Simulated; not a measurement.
# H3Al6, r2SCAN: a self-consistent calculation at fixed positions

Program: an electronic-structure code (development build), plane waves with its own PAW datasets. The cell is a known structure type with other elements put in, at an estimated volume. It was generated, and needn't be a real material.

## Input

Lengths are in Å, energies in eV and positions fractional. Keys for the starting density, mixing and convergence are left out.

```yaml
crystal:
  lattice:
    - [4.362093, 0.0, 0.0]
    - [-2.181046, 3.777687, 0.0]
    - [0.0, 0.0, 6.076226]
  atoms:
    - { symbol: H, position: [0.5, 0.5, 0.1667] }
    - { symbol: H, position: [0.0, 0.5, 0.83337] }
    - { symbol: H, position: [0.5, 0.0, 0.50003] }
    - { symbol: Al, position: [0.8382, 0.1618, 0.1667] }
    - { symbol: Al, position: [0.6764, 0.8382, 0.83337] }
    - { symbol: Al, position: [0.8382, 0.6764, 0.50003] }
    - { symbol: Al, position: [0.1618, 0.8382, 0.1667] }
    - { symbol: Al, position: [0.3236, 0.1618, 0.83337] }
    - { symbol: Al, position: [0.1618, 0.3236, 0.50003] }
kpoints:
  mp_grid: { grid: [5, 5, 3], shift: [0.0, 0.0, 0.5] }
magnetization:
  spin_polarized: false
scf:
  occupations: { method: gaussian, width: 0.0115 }
  lower_state_search: "off"
hamiltonian:
  pseudopotentials: { kind: paw }
  xc: r2scan
basis:
  ecutwfc: 500
```

## Result

- Free energy: -3283.3492 eV per cell, -364.8166 eV per atom (its zero depends on the PAW datasets)
- Energy extrapolated to zero smearing: -3283.3491 eV per cell
- Valence electrons: 21
- k-points at the start of the run: 10
- Spin: not polarised

Electrons near each atom are the smooth valence density's integral over a sphere (radii in Å: H 0.66, Al 1.40). The spheres may overlap, only waves up to 11 Å⁻¹ are summed, and the values aren't ionic charges.

| Atom | Electrons |
|---|---|
| H 1 | 0.55 |
| H 2 | 0.55 |
| H 3 | 0.55 |
| Al 4 | 2.49 |
| Al 5 | 2.49 |
| Al 6 | 2.49 |
| Al 7 | 2.49 |
| Al 8 | 2.49 |
| Al 9 | 2.49 |

Long-wave Fourier components of the smooth valence density, as its integral over the cell times exp(-iG·r), in electrons:

| h k l | d, Å | Re | Im |
|---|---|---|---|
| 0 1 0 | 3.778 | 0.64 | 0.00 |
| 1 -1 0 | 3.778 | 0.64 | 0.00 |
| 1 0 0 | 3.778 | 0.64 | 0.00 |
| 0 1 1 | 3.208 | -0.03 | 0.00 |
| 0 1 -1 | 3.208 | -0.03 | 0.00 |
| 1 -1 1 | 3.208 | 0.02 | -0.03 |
| 1 -1 -1 | 3.208 | 0.02 | 0.03 |
| 1 0 1 | 3.208 | 0.02 | 0.03 |
| 1 0 -1 | 3.208 | 0.02 | -0.03 |
| 0 1 2 | 2.368 | 1.10 | 0.00 |
| 0 1 -2 | 2.368 | 1.10 | 0.00 |
| 1 0 2 | 2.368 | -0.55 | 0.95 |
| 1 0 -2 | 2.368 | -0.55 | -0.95 |
| 1 -1 2 | 2.368 | -0.55 | -0.95 |

This state isn't known to be the ground state.
